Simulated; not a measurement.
# Cl2O2Am2, PBE with spin-orbit coupling: a self-consistent calculation at fixed positions

Program: an electronic-structure code (development build), plane waves with its own PAW datasets. The cell matches entry 4124687 of the Crystallography Open Database, at 1.027 times its volume per atom.

## Input

Lengths are in Å, energies in eV and positions fractional. Keys for the starting density, mixing and convergence are left out.

```yaml
crystal:
  lattice:
    - [4.035594, 0.0, 0.0]
    - [0.0, 4.035594, 0.0]
    - [0.0, 0.0, 6.840332]
  atoms:
    - { symbol: Cl, position: [0.0, 0.5, 0.635] }
    - { symbol: Cl, position: [0.5, 0.0, 0.365] }
    - { symbol: O, position: [0.0, 0.0, 0.0] }
    - { symbol: O, position: [0.5, 0.5, 0.0] }
    - { symbol: Am, position: [0.0, 0.5, 0.18], spin: 6, spin_axis: [0.0, 0.0, 1.0] }
    - { symbol: Am, position: [0.5, 0.0, 0.82], spin: 6, spin_axis: [0.0, 0.0, 1.0] }
kpoints:
  mp_grid: { grid: [5, 5, 3], shift: [0.0, 0.0, 0.5] }
magnetization:
  noncollinear: true
  spin_orbit: true
scf:
  occupations: { method: fermi_dirac }
hamiltonian:
  pseudopotentials: { kind: paw_fr }
  xc: pbe
basis:
  ecutwfc: 420
```

## Result

- Free energy: -34744.8808 eV per cell, -5790.8135 eV per atom (its zero depends on the PAW datasets)
- Energy extrapolated to zero smearing: -34744.7630 eV per cell
- Valence electrons: 60
- k-points at the start of the run: 12
- Spin: spinor wavefunctions
- Total spin moment of the cell: about (0.0, 0.0, 11.4) μB

Electrons near each atom are the smooth valence density's integral over a sphere (radii in Å: Cl 1.28, O 0.95, Am 1.40). The spheres may overlap, only waves up to 11 Å⁻¹ are summed, and the values aren't ionic charges. The spin moments are the program's own, under a smooth weight round each atom that overlaps its neighbours', so an atom can show some of a neighbour's spin and they needn't add up to the total.

| Atom | Electrons | Spin moment (x, y, z), μB |
|---|---|---|
| Cl 1 | 6.25 | 0.00, 0.00, 0.01 |
| Cl 2 | 6.25 | 0.00, 0.00, 0.01 |
| O 3 | 5.70 | 0.00, 0.00, 0.16 |
| O 4 | 5.70 | 0.00, 0.00, 0.16 |
| Am 5 | 14.27 | 0.00, 0.00, 4.97 |
| Am 6 | 14.27 | 0.00, 0.00, 4.97 |

Long-wave Fourier components of the smooth valence density, as the integral over the cell of the density times exp(-iG·r), in electrons:

| h k l | d, Å | Re | Im |
|---|---|---|---|
| 0 0 1 | 6.840 | 15.7 | 0.00 |
| 0 1 1 | 3.476 | 0.00 | 11.7 |
| 0 1 -1 | 3.476 | 0.00 | -11.7 |
| 1 0 1 | 3.476 | 0.00 | -11.7 |
| 1 0 -1 | 3.476 | 0.00 | 11.7 |
| 0 0 2 | 3.420 | -3.75 | 0.00 |
| 1 1 0 | 2.854 | -14.1 | 0.00 |
| 1 -1 0 | 2.854 | -14.1 | 0.00 |
| 1 1 1 | 2.634 | 5.77 | 0.00 |
| 1 1 -1 | 2.634 | 5.77 | 0.00 |
| 1 -1 1 | 2.634 | 5.77 | 0.00 |
| 1 -1 -1 | 2.634 | 5.77 | 0.00 |
| 0 1 2 | 2.609 | 0.00 | 16.8 |
| 0 1 -2 | 2.609 | 0.00 | -16.8 |

This state isn't known to be the ground state. An open f shell has many self-consistent states, and a run often ends in a higher one.
